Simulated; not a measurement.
# Cr3B4, PBE0: a self-consistent calculation at fixed positions

Program: an electronic-structure code (development build), plane waves with its own PAW datasets. The cell is strained, with displaced atoms. It was generated, and needn't be a real material.

## Input

Lengths are in Å, energies in eV and positions fractional. Keys for the starting density, mixing and convergence are left out.

```yaml
crystal:
  lattice:
    - [-0.006961, 0.031453, 3.041253]
    - [3.050069, -0.010406, -0.007041]
    - [1.505827, 6.52993, -1.454784]
  atoms:
    - { symbol: Cr, position: [0.15219, 0.844046, 0.377409] }
    - { symbol: Cr, position: [0.810404, 0.276757, 0.633798] }
    - { symbol: B, position: [0.371498, 0.593396, 0.7255] }
    - { symbol: B, position: [0.611003, 0.393871, 0.263271] }
    - { symbol: Cr, position: [0.566256, 0.982111, 0.015023] }
    - { symbol: B, position: [0.943186, 0.591362, 0.913313] }
    - { symbol: B, position: [0.029538, 0.513841, 0.1171] }
kpoints:
  mp_grid: { grid: [4, 4, 2], shift: [0, 0, 0] }
magnetization:
  spin_polarized: false
scf:
  occupations: { method: fermi_dirac, width: 0.0206 }
hamiltonian:
  pseudopotentials: { kind: paw }
  xc: pbe0
basis:
  ecutwfc: 420
```

## Result

The hybrid ran on the mesh above. Its free energy and density were then corrected to a 6×6×3 mesh, by adding the change that a PBE run showed between the two meshes.

- Free energy: -10750.8036 eV per cell, -1535.8291 eV per atom (its zero depends on the PAW datasets)
- Valence electrons: 54
- k-points at the start of the run: 20
- Spin: not polarised

Electrons near each atom are the smooth valence density's integral over a sphere (radii in Å: Cr 1.40, B 1.15). The spheres may overlap, only waves up to 11 Å⁻¹ are summed, and the values aren't ionic charges.

| Atom | Electrons |
|---|---|
| Cr 1 | 13.81 |
| Cr 2 | 13.95 |
| B 3 | 3.16 |
| B 4 | 3.20 |
| Cr 5 | 14.34 |
| B 6 | 3.77 |
| B 7 | 4.06 |

Long-wave Fourier components of the smooth valence density, as its integral over the cell times exp(-iG·r), in electrons:

| h k l | d, Å | Re | Im |
|---|---|---|---|
| 0 0 1 | 6.550 | -1.49 | -1.00 |
| 0 0 2 | 3.275 | 6.91 | -2.26 |
| 1 0 0 | 2.976 | 1.08 | 5.07 |
| 0 1 0 | 2.975 | 8.03 | 0.44 |
| 0 1 1 | 2.966 | 15.3 | -3.04 |
| 1 0 -1 | 2.948 | -2.23 | 4.33 |
| 1 0 1 | 2.520 | -20.0 | 2.90 |
| 0 1 -1 | 2.508 | -5.08 | 6.82 |
| 0 1 2 | 2.493 | -5.41 | 7.29 |
| 1 0 -2 | 2.471 | -19.3 | -0.54 |
| 0 0 3 | 2.183 | 17.7 | -2.99 |
| 1 -1 -1 | 2.158 | 5.65 | 9.39 |
| 1 1 0 | 2.149 | 6.06 | -0.89 |
| 1 -1 0 | 2.062 | -15.6 | -1.92 |

This state isn't known to be the ground state.
